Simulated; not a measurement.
# Pt2Sn2Ca2, r2SCAN0: a self-consistent calculation at fixed positions

Program: an electronic-structure code (development build), plane waves with its own PAW datasets. The cell is a known structure type with other elements put in, at an estimated volume. It was generated, and needn't be a real material.

## Input

Lengths are in Å, energies in eV and positions fractional. Keys for the starting density, mixing and convergence are left out.

```yaml
crystal:
  lattice:
    - [-2.206402, 3.478492, 3.809542]
    - [4.412804, 0.0, 0.0]
    - [2.206402, 3.478492, -3.809542]
  atoms:
    - { symbol: Pt, position: [0.89909, 0.68259, 0.53391] }
    - { symbol: Pt, position: [0.46609, 0.68259, 0.10091] }
    - { symbol: Sn, position: [0.3206, 0.013, 0.2946] }
    - { symbol: Sn, position: [0.7054, 0.013, 0.6794] }
    - { symbol: Ca, position: [0.3058, 0.3058, 0.6942] }
    - { symbol: Ca, position: [0.8876, 0.3876, 0.1124] }
kpoints:
  mp_grid: { grid: [2, 3, 2], shift: [0, 0, 0] }
magnetization:
  spin_polarized: false
scf:
  occupations: { method: fermi_dirac, width: 0.1309 }
hamiltonian:
  pseudopotentials: { kind: paw }
  xc: r2scan0
basis:
  ecutwfc: 500
```

## Result

The hybrid ran on the mesh above. Its free energy and density were then corrected to a 4×5×4 mesh, by adding the change that an r2SCAN run showed between the two meshes.

- Free energy: -40791.4119 eV per cell, -6798.5686 eV per atom (its zero depends on the PAW datasets)
- Valence electrons: 84
- k-points at the start of the run: 6
- Spin: not polarised

Electrons near each atom are the smooth valence density's integral over a sphere (radii in Å: Pt 1.40, Sn 1.40, Ca 1.40). The spheres may overlap, only waves up to 11 Å⁻¹ are summed, and the values aren't ionic charges.

| Atom | Electrons |
|---|---|
| Pt 1 | 17.27 |
| Pt 2 | 17.27 |
| Sn 3 | 12.72 |
| Sn 4 | 12.72 |
| Ca 5 | 8.60 |
| Ca 6 | 8.55 |

Long-wave Fourier components of the smooth valence density, as its integral over the cell times exp(-iG·r), in electrons:

| h k l | d, Å | Re | Im |
|---|---|---|---|
| 0 0 1 | 5.138 | -7.34 | -4.09 |
| 1 0 0 | 5.138 | -7.34 | 4.09 |
| 0 1 0 | 3.819 | 1.27 | 11.8 |
| 1 -1 -1 | 3.819 | 1.26 | 11.8 |
| 1 0 -1 | 3.809 | -2.24 | -12.0 |
| 0 1 1 | 3.726 | -1.48 | 0.00 |
| 1 -1 0 | 3.726 | -1.48 | 0.00 |
| 1 0 1 | 3.478 | -23.8 | 0.00 |
| 0 1 -1 | 2.664 | -12.4 | -3.87 |
| 1 1 0 | 2.664 | -12.4 | -3.87 |
| 1 -1 -2 | 2.664 | -12.4 | -3.87 |
| 2 -1 -1 | 2.664 | -12.4 | -3.87 |
| 0 1 2 | 2.571 | -8.94 | 22.2 |
| 1 1 1 | 2.571 | -8.94 | -22.2 |

This state isn't known to be the ground state.
